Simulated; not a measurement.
# Au12Pr2, a composed functional: a self-consistent calculation at fixed positions

Program: an electronic-structure code (development build), plane waves with its own PAW datasets. The cell matches entry 2105396 of the Crystallography Open Database, at 0.972 times its volume per atom.

## Input

Lengths are in Å, energies in eV and positions fractional. Keys for the starting density, mixing and convergence are left out.

```yaml
crystal:
  lattice:
    - [3.84648234, 3.83657511, 0.0]
    - [3.84648234, -3.83657511, 0.0]
    - [1.60775531, 0.0, -8.84689947]
  atoms:
    - { symbol: Au, position: [0.8433, 0.9599, 0.6351] }
    - { symbol: Au, position: [0.0401, 0.1567, 0.8649] }
    - { symbol: Au, position: [0.1567, 0.0401, 0.3649] }
    - { symbol: Au, position: [0.9599, 0.8433, 0.1351] }
    - { symbol: Au, position: [0.5421, 0.1649, 0.8725] }
    - { symbol: Au, position: [0.8351, 0.4579, 0.6275] }
    - { symbol: Au, position: [0.4579, 0.8351, 0.1275] }
    - { symbol: Au, position: [0.1649, 0.5421, 0.3725] }
    - { symbol: Pr, position: [0.3148, 0.6852, 0.75] }
    - { symbol: Pr, position: [0.6852, 0.3148, 0.25] }
    - { symbol: Au, position: [0.3821, 0.2213, 0.5814] }
    - { symbol: Au, position: [0.7787, 0.6179, 0.9186] }
    - { symbol: Au, position: [0.6179, 0.7787, 0.4186] }
    - { symbol: Au, position: [0.2213, 0.3821, 0.0814] }
kpoints:
  mp_grid: { grid: [4, 4, 2], shift: [0.5, 0.5, 0.0] }
magnetization:
  spin_polarized: false
scf:
  occupations: { method: fermi_dirac, width: 0.0175 }
  lower_state_search: "off"
hamiltonian:
  pseudopotentials: { kind: paw }
  xc:
    exchange: { pbe: { weight: 1.0, kappa: 0.991, mu: 0.1579 } }
    correlation: pbesol
basis:
  ecutwfc: 420
```

## Result

- Free energy: -170580.5730 eV per cell, -12184.3266 eV per atom (its zero depends on the PAW datasets)
- Energy extrapolated to zero smearing: -170580.5493 eV per cell
- Valence electrons: 254
- k-points at the start of the run: 12
- Spin: not polarised

Electrons near each atom are the smooth valence density's integral over a sphere (radii in Å: Au 1.40, Pr 1.40). The spheres may overlap, only waves up to 11 Å⁻¹ are summed, and the values aren't ionic charges.

| Atom | Electrons |
|---|---|
| Au 1 | 17.97 |
| Au 2 | 17.97 |
| Au 3 | 17.97 |
| Au 4 | 17.97 |
| Au 5 | 17.97 |
| Au 6 | 17.97 |
| Au 7 | 17.97 |
| Au 8 | 17.97 |
| Pr 9 | 10.40 |
| Pr 10 | 10.40 |
| Au 11 | 17.91 |
| Au 12 | 17.91 |
| Au 13 | 17.91 |
| Au 14 | 17.91 |

Long-wave Fourier components of the smooth valence density, as its integral over the cell times exp(-iG·r), in electrons:

| h k l | d, Å | Re | Im |
|---|---|---|---|
| 0 1 0 | 5.388 | 8.78 | 0.00 |
| 1 0 0 | 5.388 | 8.78 | 0.00 |
| 0 1 1 | 4.887 | 25.5 | 0.00 |
| 1 0 1 | 4.887 | -25.5 | 0.00 |
| 0 0 2 | 4.423 | 4.93 | 0.00 |
| 0 1 -1 | 4.362 | -27.7 | 0.00 |
| 1 0 -1 | 4.362 | 27.7 | 0.00 |
| 1 -1 0 | 3.837 | 21.1 | 0.00 |
| 1 1 0 | 3.784 | -26.2 | 0.00 |
| 1 0 2 | 3.655 | -0.14 | 0.00 |
| 0 1 2 | 3.655 | -0.14 | 0.00 |
| 1 -1 1 | 3.520 | 12.1 | 0.00 |
| 1 -1 -1 | 3.520 | -12.1 | 0.00 |
| 0 1 -2 | 3.224 | -13.2 | 0.00 |

This state isn't known to be the ground state.
